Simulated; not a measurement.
# Cd2V6, PBE: a self-consistent calculation at fixed positions

Program: an electronic-structure code (development build), plane waves with its own PAW datasets. The cell is disordered. It was generated, and needn't be a real material.

## Input

Lengths are in Å, energies in eV and positions fractional. Keys for the starting density, mixing and convergence are left out.

```yaml
crystal:
  lattice:
    - [7.035131, -0.762113, 0.546674]
    - [0.852421, 5.453004, -0.514663]
    - [1.270696, -0.056872, 6.713722]
  atoms:
    - { symbol: Cd, position: [0.975878, 0.799422, 0.532188] }
    - { symbol: Cd, position: [0.394549, 0.529158, 0.389977] }
    - { symbol: V, position: [0.856305, 0.300266, 0.392555] }
    - { symbol: V, position: [0.129627, 0.543171, 0.869281] }
    - { symbol: V, position: [0.840449, 0.092696, 0.953981] }
    - { symbol: V, position: [0.272026, 0.976575, 0.150404] }
    - { symbol: V, position: [0.492513, 0.070069, 0.690306] }
    - { symbol: V, position: [0.625328, 0.596655, 0.89112] }
kpoints:
  mp_grid: { grid: [3, 3, 3], shift: [0.0, 0.5, 0.5] }
magnetization:
  spin_polarized: false
scf:
  occupations: { method: fermi_dirac }
  lower_state_search: "off"
hamiltonian:
  pseudopotentials: { kind: paw }
  xc: pbe
basis:
  ecutwfc: 420
```

## Result

- Free energy: -33964.2208 eV per cell, -4245.5276 eV per atom (its zero depends on the PAW datasets)
- Energy extrapolated to zero smearing: -33963.7471 eV per cell
- Valence electrons: 118
- k-points at the start of the run: 14
- Spin: not polarised

Electrons near each atom are the smooth valence density's integral over a sphere (radii in Å: Cd 1.40, V 1.40). The spheres may overlap, only waves up to 11 Å⁻¹ are summed, and the values aren't ionic charges.

| Atom | Electrons |
|---|---|
| Cd 1 | 18.64 |
| Cd 2 | 18.54 |
| V 3 | 11.46 |
| V 4 | 11.41 |
| V 5 | 11.45 |
| V 6 | 11.45 |
| V 7 | 11.44 |
| V 8 | 11.45 |

Long-wave Fourier components of the smooth valence density, as its integral over the cell times exp(-iG·r), in electrons:

| h k l | d, Å | Re | Im |
|---|---|---|---|
| 1 0 0 | 6.839 | 3.70 | -1.76 |
| 0 0 1 | 6.573 | -10.2 | 5.36 |
| 1 0 1 | 5.526 | -15.8 | 3.40 |
| 0 1 0 | 5.519 | -4.80 | 9.42 |
| 1 1 0 | 4.428 | 19.9 | 12.1 |
| 0 1 -1 | 4.414 | 13.6 | -10.0 |
| 1 0 -1 | 4.215 | 7.59 | 0.81 |
| 1 -1 0 | 4.174 | -2.11 | 0.25 |
| 0 1 1 | 4.062 | 1.43 | -2.83 |
| 1 -1 1 | 3.949 | -0.88 | 4.21 |
| 1 1 1 | 3.863 | -23.3 | -38.8 |
| 1 1 -1 | 3.507 | 8.23 | 0.46 |
| 2 0 1 | 3.428 | -2.33 | -10.3 |
| 2 0 0 | 3.420 | 11.3 | 20.6 |

This state isn't known to be the ground state.
